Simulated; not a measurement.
# Ge8Pt4Ho4, PBE: a self-consistent calculation at fixed positions

Program: an electronic-structure code (development build), plane waves with its own PAW datasets. The cell matches entry 8104481 of the Crystallography Open Database, at 0.974 times its volume per atom.

## Input

Lengths are in Å, energies in eV and positions fractional. Keys for the starting density, mixing and convergence are left out.

```yaml
crystal:
  lattice:
    - [0.0, 8.625837, 0.0]
    - [4.254435, 0.0, 0.0]
    - [2.127217, 4.312918, -8.015228]
  atoms:
    - { symbol: Ge, position: [0.42482, 0.42482, 0.15036] }
    - { symbol: Ge, position: [0.57518, 0.57518, 0.84964] }
    - { symbol: Pt, position: [0.60165, 0.35253, 0.29494] }
    - { symbol: Pt, position: [0.10341, 0.35253, 0.29494] }
    - { symbol: Pt, position: [0.39835, 0.64747, 0.70506] }
    - { symbol: Pt, position: [0.89659, 0.64747, 0.70506] }
    - { symbol: Ho, position: [0.20244, 0.20244, 0.59512] }
    - { symbol: Ho, position: [0.79756, 0.79756, 0.40488] }
    - { symbol: Ge, position: [0.07463, 0.57463, 0.85074] }
    - { symbol: Ge, position: [0.92537, 0.42537, 0.14926] }
    - { symbol: Ho, position: [0.23683, 0.0, 0.0] }
    - { symbol: Ho, position: [0.76317, 0.0, 0.0] }
    - { symbol: Ge, position: [0.5486, 0.19925, 0.6015] }
    - { symbol: Ge, position: [0.8499, 0.19925, 0.6015] }
    - { symbol: Ge, position: [0.4514, 0.80075, 0.3985] }
    - { symbol: Ge, position: [0.1501, 0.80075, 0.3985] }
kpoints:
  mp_grid: { grid: [3, 5, 3], shift: [0.0, 0.0, 0.0] }
magnetization:
  spin_polarized: false
scf:
  occupations: { method: fermi_dirac }
  lower_state_search: "off"
hamiltonian:
  pseudopotentials: { kind: paw }
  xc: pbe
basis:
  ecutwfc: 420
```

## Result

- Free energy: -129732.5933 eV per cell, -8108.2871 eV per atom (its zero depends on the PAW datasets)
- Energy extrapolated to zero smearing: -129731.2174 eV per cell
- Valence electrons: 268
- k-points at the start of the run: 16
- Spin: not polarised

Electrons near each atom are the smooth valence density's integral over a sphere (radii in Å: Ge 1.40, Pt 1.40, Ho 1.40). The spheres may overlap, only waves up to 11 Å⁻¹ are summed, and the values aren't ionic charges.

| Atom | Electrons |
|---|---|
| Ge 1 | 13.15 |
| Ge 2 | 13.15 |
| Pt 3 | 17.37 |
| Pt 4 | 17.37 |
| Pt 5 | 17.37 |
| Pt 6 | 17.37 |
| Ho 7 | 19.09 |
| Ho 8 | 19.09 |
| Ge 9 | 13.33 |
| Ge 10 | 13.33 |
| Ho 11 | 18.92 |
| Ho 12 | 18.92 |
| Ge 13 | 13.32 |
| Ge 14 | 13.32 |
| Ge 15 | 13.32 |
| Ge 16 | 13.32 |

Long-wave Fourier components of the smooth valence density, as its integral over the cell times exp(-iG·r), in electrons:

| h k l | d, Å | Re | Im |
|---|---|---|---|
| 0 0 1 | 8.015 | -23.1 | 0.00 |
| 1 0 0 | 7.596 | 4.89 | 0.00 |
| 1 0 1 | 7.596 | 4.89 | 0.00 |
| 1 0 2 | 4.543 | -0.89 | 0.00 |
| 1 0 -1 | 4.543 | -0.89 | 0.00 |
| 2 0 1 | 4.313 | -24.0 | 0.00 |
| 0 1 1 | 4.112 | -16.8 | 0.00 |
| 0 1 0 | 4.112 | -16.8 | 0.00 |
| 0 0 2 | 4.008 | -2.35 | 0.00 |
| 1 1 1 | 3.816 | 8.65 | 0.00 |
| 1 -1 0 | 3.816 | 8.65 | 0.00 |
| 2 0 0 | 3.798 | -5.37 | 0.00 |
| 2 0 2 | 3.798 | -5.37 | 0.00 |
| 1 1 2 | 3.445 | -2.70 | 0.00 |

This state isn't known to be the ground state.
